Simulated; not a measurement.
# CsO2Cu3, r2SCAN: a self-consistent calculation at fixed positions

Program: an electronic-structure code (development build), plane waves with its own PAW datasets. The cell matches entry 1534985 of the Crystallography Open Database, at 1.009 times its volume per atom.

## Input

Lengths are in Å, energies in eV and positions fractional. Keys for the starting density, mixing and convergence are left out.

```yaml
crystal:
  lattice:
    - [5.26645776, 0.0, 0.0]
    - [-2.63322888, 4.56088283, 0.0]
    - [0.0, 0.0, 5.45905965]
  atoms:
    - { symbol: Cs, position: [0.0, 0.0, 0.5] }
    - { symbol: O, position: [0.3333, 0.6667, 0.19] }
    - { symbol: O, position: [0.6667, 0.3333, 0.81] }
    - { symbol: Cu, position: [0.5, 0.5, 0.0] }
    - { symbol: Cu, position: [0.5, 0.0, 0.0] }
    - { symbol: Cu, position: [0.0, 0.5, 0.0] }
kpoints:
  mp_grid: { grid: [4, 4, 4], shift: [0.0, 0.0, 0.0] }
magnetization:
  spin_polarized: true
scf:
  occupations: { method: fermi_dirac }
hamiltonian:
  pseudopotentials: { kind: paw }
  xc: r2scan
basis:
  ecutwfc: 500
```

## Result

- Free energy: -26716.4710 eV per cell, -4452.7452 eV per atom (its zero depends on the PAW datasets)
- Energy extrapolated to zero smearing: -26716.4710 eV per cell
- Valence electrons: 78
- k-points at the start of the run: 24
- Spin: collinear, with every site's spin moment under 0.01 μB

Electrons near each atom are the smooth valence density's integral over a sphere (radii in Å: Cs 1.40, O 0.95, Cu 1.40). The spheres may overlap, only waves up to 11 Å⁻¹ are summed, and the values aren't ionic charges.

| Atom | Electrons |
|---|---|
| Cs 1 | 6.73 |
| O 2 | 5.71 |
| O 3 | 5.71 |
| Cu 4 | 19.17 |
| Cu 5 | 19.17 |
| Cu 6 | 19.17 |

Long-wave Fourier components of the smooth valence density, as its integral over the cell times exp(-iG·r), in electrons:

| h k l | d, Å | Re | Im |
|---|---|---|---|
| 0 0 1 | 5.459 | 49.9 | 0.00 |
| 1 -1 0 | 4.561 | -16.7 | 0.00 |
| 0 1 0 | 4.561 | -16.7 | 0.00 |
| 1 0 0 | 4.561 | -16.7 | 0.00 |
| 1 -1 1 | 3.500 | -13.2 | 0.00 |
| 1 -1 -1 | 3.500 | -28.9 | 0.00 |
| 0 1 1 | 3.500 | -13.2 | 0.00 |
| 0 1 -1 | 3.500 | -28.9 | 0.00 |
| 1 0 1 | 3.500 | -28.9 | 0.00 |
| 1 0 -1 | 3.500 | -13.2 | 0.00 |
| 0 0 2 | 2.729 | 38.0 | 0.00 |
| 2 -1 0 | 2.633 | -3.41 | 0.00 |
| 1 -2 0 | 2.633 | -3.41 | 0.00 |
| 1 1 0 | 2.633 | -3.41 | 0.00 |

This state isn't known to be the ground state.
